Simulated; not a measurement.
# Nb3N3, a composed functional: a self-consistent calculation at fixed positions

Program: an electronic-structure code (development build), plane waves with its own PAW datasets. The cell is a known structure type with other elements put in, at an estimated volume. It was generated, and needn't be a real material.

## Input

Lengths are in Å, energies in eV and positions fractional. Keys for the starting density, mixing and convergence are left out.

```yaml
crystal:
  lattice:
    - [4.235844, 0.0, 0.0]
    - [0.0, 4.235844, 0.0]
    - [0.0, 0.0, 4.235844]
  atoms:
    - { symbol: Nb, position: [0.0, 0.5, 0.5], spin: 1.0 }
    - { symbol: Nb, position: [0.5, 0.0, 0.5], spin: 1.0 }
    - { symbol: Nb, position: [0.5, 0.5, 0.0], spin: 1.0 }
    - { symbol: "N", position: [0.5, 0.0, 0.0], spin: 0.0 }
    - { symbol: "N", position: [0.0, 0.5, 0.0], spin: 0.0 }
    - { symbol: "N", position: [0.0, 0.0, 0.5], spin: 0.0 }
kpoints:
  mp_grid: { grid: [4, 4, 4], shift: [0, 0, 0] }
magnetization:
  spin_polarized: true
scf:
  occupations: { method: fermi_dirac }
hamiltonian:
  pseudopotentials: { kind: paw }
  xc:
    exchange: pbe
    correlation: pbe
    exx: { coeff: 0.189, omega: 0.2 }
basis:
  ecutwfc: 420
```

## Result

- Free energy: -14816.5819 eV per cell, -2469.4303 eV per atom (its zero depends on the PAW datasets)
- Energy extrapolated to zero smearing: -14816.5152 eV per cell
- Valence electrons: 54
- k-points at the start of the run: 10
- Spin: collinear, with every site's spin moment under 0.01 μB

Electrons near each atom are the smooth valence density's integral over a sphere (radii in Å: Nb 1.40, N 1.02). The spheres may overlap, only waves up to 11 Å⁻¹ are summed, and the values aren't ionic charges.

| Atom | Electrons |
|---|---|
| Nb 1 | 11.66 |
| Nb 2 | 11.66 |
| Nb 3 | 11.66 |
| N 4 | 5.00 |
| N 5 | 5.00 |
| N 6 | 5.00 |

Long-wave Fourier components of the smooth valence density, as its integral over the cell times exp(-iG·r), in electrons:

| h k l | d, Å | Re | Im |
|---|---|---|---|
| 0 0 1 | 4.236 | -4.83 | 0.00 |
| 0 1 0 | 4.236 | -4.83 | 0.00 |
| 1 0 0 | 4.236 | -4.83 | 0.00 |
| 0 1 1 | 2.995 | -9.96 | 0.00 |
| 0 1 -1 | 2.995 | -9.96 | 0.00 |
| 1 0 1 | 2.995 | -9.96 | 0.00 |
| 1 0 -1 | 2.995 | -9.96 | 0.00 |
| 1 1 0 | 2.995 | -9.96 | 0.00 |
| 1 -1 0 | 2.995 | -9.96 | 0.00 |
| 1 1 1 | 2.446 | 7.11 | 0.00 |
| 1 1 -1 | 2.446 | 7.11 | 0.00 |
| 1 -1 1 | 2.446 | 7.11 | 0.00 |
| 1 -1 -1 | 2.446 | 7.11 | 0.00 |
| 0 0 2 | 2.118 | 19.2 | 0.00 |

This state isn't known to be the ground state.
